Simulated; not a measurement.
# Rh2, r2SCAN0: a self-consistent calculation at fixed positions

Program: an electronic-structure code (development build), plane waves with its own PAW datasets. The cell is a known structure type with other elements put in, at an estimated volume. It was generated, and needn't be a real material.

## Input

Lengths are in Å, energies in eV and positions fractional. Keys for the starting density, mixing and convergence are left out.

```yaml
crystal:
  lattice:
    - [1.34415, 2.328136, 0.0]
    - [-1.34415, 2.328136, 0.0]
    - [0.0, 0.0, 4.247339]
  atoms:
    - { symbol: Rh, position: [0.33333, 0.33334, 0.25] }
    - { symbol: Rh, position: [0.66666, 0.66667, 0.75] }
kpoints:
  mp_grid: { grid: [5, 5, 3], shift: [0, 0, 0] }
magnetization:
  spin_polarized: false
scf:
  occupations: { method: fermi_dirac }
hamiltonian:
  pseudopotentials: { kind: paw }
  xc: r2scan0
basis:
  ecutwfc: 500
```

## Result

The hybrid ran on the mesh above. Its free energy and density were then corrected to a 8×8×4 mesh, by adding the change that an r2SCAN run showed between the two meshes.

- Free energy: -12826.7653 eV per cell, -6413.3826 eV per atom (its zero depends on the PAW datasets)
- Valence electrons: 34
- k-points at the start of the run: 10
- Spin: not polarised

Electrons near each atom are the smooth valence density's integral over a sphere (radii in Å: Rh 1.40). The spheres may overlap, only waves up to 11 Å⁻¹ are summed, and the values aren't ionic charges.

| Atom | Electrons |
|---|---|
| Rh 1 | 16.56 |
| Rh 2 | 16.56 |

Long-wave Fourier components of the smooth valence density, as its integral over the cell times exp(-iG·r), in electrons:

| h k l | d, Å | Re | Im |
|---|---|---|---|
| 1 0 0 | 2.328 | -8.21 | 0.00 |
| 0 1 0 | 2.328 | -8.21 | 0.00 |
| 1 1 0 | 2.328 | -8.21 | 0.00 |
| 0 0 2 | 2.124 | -14.6 | 0.00 |
| 0 1 1 | 2.042 | -11.9 | 0.00 |
| 0 1 -1 | 2.042 | 11.9 | 0.00 |
| 1 0 1 | 2.042 | -11.9 | 0.00 |
| 1 0 -1 | 2.042 | 11.9 | 0.00 |
| 1 1 1 | 2.042 | 11.9 | 0.00 |
| 1 1 -1 | 2.042 | -11.9 | 0.00 |
| 1 0 2 | 1.569 | 4.21 | 0.00 |
| 1 0 -2 | 1.569 | 4.21 | 0.00 |
| 0 1 2 | 1.569 | 4.21 | 0.00 |
| 0 1 -2 | 1.569 | 4.21 | 0.00 |

This state isn't known to be the ground state.
